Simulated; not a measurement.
# Si2Co4S8, RPBE: a self-consistent calculation at fixed positions

Program: an electronic-structure code (development build), plane waves with its own PAW datasets. The cell is a known structure type with other elements put in, at an estimated volume. It was generated, and needn't be a real material.

## Input

Lengths are in Å, energies in eV and positions fractional. Keys for the starting density, mixing and convergence are left out.

```yaml
crystal:
  lattice:
    - [0.0, 4.768752, 4.768752]
    - [4.768752, 0.0, 4.768752]
    - [4.768752, 4.768752, 0.0]
  atoms:
    - { symbol: Si, position: [0.0, 0.0, 0.0] }
    - { symbol: Si, position: [0.25, 0.25, 0.25] }
    - { symbol: Co, position: [0.125, 0.125, 0.125] }
    - { symbol: Co, position: [0.625, 0.125, 0.125] }
    - { symbol: Co, position: [0.125, 0.125, 0.625] }
    - { symbol: Co, position: [0.125, 0.625, 0.125] }
    - { symbol: S, position: [0.375, 0.375, 0.375] }
    - { symbol: S, position: [0.375, 0.875, 0.875] }
    - { symbol: S, position: [0.375, 0.375, 0.875] }
    - { symbol: S, position: [0.875, 0.375, 0.875] }
    - { symbol: S, position: [0.875, 0.375, 0.375] }
    - { symbol: S, position: [0.875, 0.875, 0.875] }
    - { symbol: S, position: [0.375, 0.875, 0.375] }
    - { symbol: S, position: [0.875, 0.875, 0.375] }
kpoints:
  mp_grid: { grid: [3, 3, 3], shift: [0.0, 0.0, 0.0] }
magnetization:
  spin_polarized: false
scf:
  occupations: { method: tetrahedron }
  lower_state_search: "off"
hamiltonian:
  pseudopotentials: { kind: paw }
  xc: rpbe
basis:
  ecutwfc: 420
```

## Result

- Free energy: -29042.3727 eV per cell, -2074.4552 eV per atom (its zero depends on the PAW datasets)
- Valence electrons: 124
- k-points at the start of the run: 4
- Spin: not polarised

Electrons near each atom are the smooth valence density's integral over a sphere (radii in Å: Si 1.40, Co 1.39, S 1.32). The spheres may overlap, only waves up to 11 Å⁻¹ are summed, and the values aren't ionic charges.

| Atom | Electrons |
|---|---|
| Si 1 | 6.26 |
| Si 2 | 6.26 |
| Co 3 | 17.52 |
| Co 4 | 17.52 |
| Co 5 | 17.52 |
| Co 6 | 17.52 |
| S 7 | 5.51 |
| S 8 | 5.51 |
| S 9 | 5.51 |
| S 10 | 5.51 |
| S 11 | 5.51 |
| S 12 | 5.51 |
| S 13 | 5.51 |
| S 14 | 5.51 |

Long-wave Fourier components of the smooth valence density, as its integral over the cell times exp(-iG·r), in electrons:

| h k l | d, Å | Re | Im |
|---|---|---|---|
| 0 0 1 | 5.506 | 24.5 | -24.5 |
| 0 1 0 | 5.506 | 24.5 | -24.5 |
| 1 0 0 | 5.506 | 24.5 | -24.5 |
| 1 1 1 | 5.506 | 24.5 | 24.5 |
| 1 1 2 | 3.372 | 2.93 | 0.00 |
| 1 2 1 | 3.372 | 2.93 | 0.00 |
| 1 -1 0 | 3.372 | 2.93 | 0.00 |
| 2 1 1 | 3.372 | 2.93 | 0.00 |
| 0 1 -1 | 3.372 | 2.93 | 0.00 |
| 1 0 -1 | 3.372 | 2.93 | 0.00 |
| 0 1 2 | 2.876 | -16.4 | -16.4 |
| 0 2 1 | 2.876 | -16.4 | -16.4 |
| 1 0 2 | 2.876 | -16.4 | -16.4 |
| 1 1 -1 | 2.876 | -16.4 | 16.4 |

This state isn't known to be the ground state.
